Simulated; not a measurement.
# K7P8Na4In4, r2SCAN: a self-consistent calculation at fixed positions

Program: an electronic-structure code (development build), plane waves with its own PAW datasets. The cell is a crystal's, with a point defect. It was generated, and needn't be a real material.

## Input

Lengths are in Å, energies in eV and positions fractional. Keys for the starting density, mixing and convergence are left out.

```yaml
crystal:
  lattice:
    - [3.295609, 7.239101, 9.682903]
    - [6.563966, 0.008557, 0.002703]
    - [3.290221, 7.282766, -3.258547]
  atoms:
    - { symbol: K, position: [0.405369, 0.411823, 0.2428] }
    - { symbol: K, position: [0.898736, 0.432432, 0.742545] }
    - { symbol: K, position: [0.074583, 0.563027, 0.260703] }
    - { symbol: K, position: [0.580547, 0.569437, 0.761002] }
    - { symbol: K, position: [0.816384, 0.053944, 0.544415] }
    - { symbol: K, position: [0.16597, 0.941406, 0.463882] }
    - { symbol: K, position: [0.663131, 0.92194, 0.964637] }
    - { symbol: P, position: [0.302101, 0.633865, 0.922043] }
    - { symbol: P, position: [0.804694, 0.616673, 0.413182] }
    - { symbol: P, position: [0.19946, 0.394251, 0.611861] }
    - { symbol: P, position: [0.698173, 0.392215, 0.10556] }
    - { symbol: P, position: [0.448821, 0.755759, 0.40024] }
    - { symbol: P, position: [0.956664, 0.820795, 0.844276] }
    - { symbol: P, position: [0.050497, 0.196704, 0.143508] }
    - { symbol: P, position: [0.543012, 0.21108, 0.668685] }
    - { symbol: Na, position: [0.136424, 0.972861, 0.877379] }
    - { symbol: Na, position: [0.623685, 0.998464, 0.380168] }
    - { symbol: Na, position: [0.358063, 0.986258, 0.647535] }
    - { symbol: Na, position: [0.883434, 0.02734, 0.126853] }
    - { symbol: In, position: [0.376118, 0.508739, 0.664524] }
    - { symbol: In, position: [0.85715, 0.503575, 0.134644] }
    - { symbol: In, position: [0.129443, 0.487827, 0.873764] }
    - { symbol: In, position: [0.614134, 0.49495, 0.379003] }
kpoints:
  mp_grid: { grid: [2, 3, 3], shift: [0.5, 0.5, 0.5] }
magnetization:
  spin_polarized: false
scf:
  occupations: { method: fermi_dirac }
  lower_state_search: "off"
hamiltonian:
  pseudopotentials: { kind: paw }
  xc: r2scan
basis:
  ecutwfc: 500
```

## Result

- Free energy: -45281.8796 eV per cell, -1968.7774 eV per atom (its zero depends on the PAW datasets)
- Energy extrapolated to zero smearing: -45281.7439 eV per cell
- Valence electrons: 191
- k-points at the start of the run: 9
- Spin: not polarised

Electrons near each atom are the smooth valence density's integral over a sphere (radii in Å: K 1.40, P 1.39, Na 1.40, In 1.40). The spheres may overlap, only waves up to 11 Å⁻¹ are summed, and the values aren't ionic charges.

| Atom | Electrons |
|---|---|
| K 1 | 7.85 |
| K 2 | 7.86 |
| K 3 | 7.87 |
| K 4 | 7.90 |
| K 5 | 7.86 |
| K 6 | 7.84 |
| K 7 | 7.86 |
| P 8 | 4.49 |
| P 9 | 4.40 |
| P 10 | 4.49 |
| P 11 | 4.59 |
| P 12 | 4.75 |
| P 13 | 4.40 |
| P 14 | 4.47 |
| P 15 | 4.55 |
| Na 16 | 8.41 |
| Na 17 | 8.33 |
| Na 18 | 8.39 |
| Na 19 | 8.38 |
| In 20 | 11.78 |
| In 21 | 11.58 |
| In 22 | 11.60 |
| In 23 | 11.70 |

Long-wave Fourier components of the smooth valence density, as its integral over the cell times exp(-iG·r), in electrons:

| h k l | d, Å | Re | Im |
|---|---|---|---|
| 1 0 0 | 11.793 | 1.91 | 6.44 |
| 0 0 1 | 7.782 | -5.68 | 5.98 |
| 1 0 1 | 7.267 | 56.7 | -0.65 |
| 1 1 1 | 5.988 | -11.6 | 4.46 |
| 0 1 0 | 5.976 | -26.0 | 3.87 |
| 1 0 -1 | 5.926 | 3.08 | 7.37 |
| 2 0 0 | 5.896 | -1.37 | -5.81 |
| 0 1 1 | 5.743 | -9.59 | 2.95 |
| 1 1 0 | 5.741 | 9.91 | 1.58 |
| 2 0 1 | 5.290 | -1.20 | -7.01 |
| 2 1 1 | 5.010 | 7.82 | -11.5 |
| 1 -1 0 | 4.997 | 2.20 | 5.78 |
| 2 1 0 | 4.610 | -6.06 | -8.22 |
| 1 -1 -1 | 4.606 | 1.70 | 7.14 |

This state isn't known to be the ground state.
